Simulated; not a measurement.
# ScPd, r2SCAN with spin-orbit coupling: a self-consistent calculation at fixed positions

Program: an electronic-structure code (development build), plane waves with its own PAW datasets. The cell is a known structure type with other elements put in, at an estimated volume. It was generated, and needn't be a real material.

## Input

Lengths are in Å, energies in eV and positions fractional. Keys for the starting density, mixing and convergence are left out.

```yaml
crystal:
  lattice:
    - [3.35195, 0.0, 0.0]
    - [0.0, 3.35195, 0.0]
    - [0.0, 0.0, 3.35195]
  atoms:
    - { symbol: Sc, position: [0.5, 0.5, 0.5] }
    - { symbol: Pd, position: [0.0, 0.0, 0.0], spin: 1, spin_axis: [0.0, 0.0, 1.0] }
kpoints:
  mp_grid: { grid: [5, 5, 5], shift: [0.0, 0.0, 0.0] }
magnetization:
  noncollinear: true
  spin_orbit: true
scf:
  occupations: { method: fermi_dirac }
hamiltonian:
  pseudopotentials: { kind: paw_fr }
  xc: r2scan
basis:
  ecutwfc: 500
```

## Result

- Free energy: -9120.1077 eV per cell, -4560.0538 eV per atom (its zero depends on the PAW datasets)
- Energy extrapolated to zero smearing: -9120.0687 eV per cell
- Valence electrons: 29
- k-points at the start of the run: 18
- Spin: spinor wavefunctions, with every site's spin moment under 0.01 μB

Electrons near each atom are the smooth valence density's integral over a sphere (radii in Å: Sc 1.40, Pd 1.40). The spheres may overlap, only waves up to 11 Å⁻¹ are summed, and the values aren't ionic charges.

| Atom | Electrons |
|---|---|
| Sc 1 | 9.45 |
| Pd 2 | 17.33 |

Long-wave Fourier components of the smooth valence density, as its integral over the cell times exp(-iG·r), in electrons:

| h k l | d, Å | Re | Im |
|---|---|---|---|
| 0 0 1 | 3.352 | 5.84 | 0.00 |
| 0 1 0 | 3.352 | 5.84 | 0.00 |
| 1 0 0 | 3.352 | 5.84 | 0.00 |
| 0 1 1 | 2.370 | 14.2 | 0.00 |
| 0 1 -1 | 2.370 | 14.2 | 0.00 |
| 1 0 1 | 2.370 | 14.2 | 0.00 |
| 1 0 -1 | 2.370 | 14.2 | 0.00 |
| 1 1 0 | 2.370 | 14.2 | 0.00 |
| 1 -1 0 | 2.370 | 14.2 | 0.00 |
| 1 1 1 | 1.935 | 3.04 | 0.00 |
| 1 1 -1 | 1.935 | 3.04 | 0.00 |
| 1 -1 1 | 1.935 | 3.04 | 0.00 |
| 1 -1 -1 | 1.935 | 3.04 | 0.00 |
| 0 0 2 | 1.676 | 8.43 | 0.00 |

This state isn't known to be the ground state.
